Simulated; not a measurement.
# Zn2Mo2S6, r2SCAN: a self-consistent calculation at fixed positions

Program: an electronic-structure code (development build), plane waves with its own PAW datasets. The cell is a known structure type with other elements put in, then strained and with its atoms displaced. It was generated, and needn't be a real material.

## Input

Lengths are in Å, energies in eV and positions fractional. Keys for the starting density, mixing and convergence are left out.

```yaml
crystal:
  lattice:
    - [3.307237, 5.323782, -0.095224]
    - [3.380239, -5.366727, -0.020388]
    - [0.095802, 0.036481, -5.378605]
  atoms:
    - { symbol: Zn, position: [0.326225, 0.653469, 0.752346] }
    - { symbol: Zn, position: [0.669004, 0.330276, 0.248084] }
    - { symbol: Mo, position: [0.995117, 0.006303, 0.004653] }
    - { symbol: Mo, position: [0.004451, 0.002472, 0.505152] }
    - { symbol: S, position: [0.806634, 0.151307, 0.758143] }
    - { symbol: S, position: [0.171047, 0.841976, 0.257508] }
    - { symbol: S, position: [0.319149, 0.164723, 0.757686] }
    - { symbol: S, position: [0.68332, 0.827159, 0.274811] }
    - { symbol: S, position: [0.156212, 0.316882, 0.255182] }
    - { symbol: S, position: [0.836972, 0.65771, 0.744175] }
kpoints:
  mp_grid: { grid: [3, 3, 4], shift: [0.5, 0.5, 0.0] }
magnetization:
  spin_polarized: false
scf:
  occupations: { method: fermi_dirac }
  lower_state_search: "off"
hamiltonian:
  pseudopotentials: { kind: paw }
  xc: r2scan
basis:
  ecutwfc: 500
```

## Result

- Free energy: -22020.4137 eV per cell, -2202.0414 eV per atom (its zero depends on the PAW datasets)
- Energy extrapolated to zero smearing: -22020.3354 eV per cell
- Valence electrons: 88
- k-points at the start of the run: 19
- Spin: not polarised

Electrons near each atom are the smooth valence density's integral over a sphere (radii in Å: Zn 1.40, Mo 1.40, S 1.32). The spheres may overlap, only waves up to 11 Å⁻¹ are summed, and the values aren't ionic charges.

| Atom | Electrons |
|---|---|
| Zn 1 | 10.70 |
| Zn 2 | 10.71 |
| Mo 3 | 13.46 |
| Mo 4 | 13.60 |
| S 5 | 5.55 |
| S 6 | 5.62 |
| S 7 | 5.58 |
| S 8 | 5.58 |
| S 9 | 5.61 |
| S 10 | 5.39 |

Long-wave Fourier components of the smooth valence density, as its integral over the cell times exp(-iG·r), in electrons:

| h k l | d, Å | Re | Im |
|---|---|---|---|
| 0 1 0 | 5.702 | 17.4 | -1.31 |
| 1 0 0 | 5.633 | 18.1 | 0.31 |
| 0 0 1 | 5.376 | -0.52 | 0.07 |
| 1 -1 0 | 5.345 | 17.3 | 0.32 |
| 1 0 1 | 3.963 | 10.3 | -0.22 |
| 0 1 1 | 3.956 | -10.2 | -2.22 |
| 0 1 -1 | 3.868 | 9.83 | -0.17 |
| 1 0 -1 | 3.819 | -10.5 | 0.55 |
| 1 -1 1 | 3.817 | -10.8 | 0.35 |
| 1 -1 -1 | 3.764 | 9.76 | 0.77 |
| 1 1 0 | 3.342 | 28.4 | 0.51 |
| 1 -2 0 | 3.162 | 27.6 | -0.24 |
| 2 -1 0 | 3.127 | 27.6 | -0.53 |
| 1 1 1 | 2.884 | -1.11 | 0.09 |

This state isn't known to be the ground state.
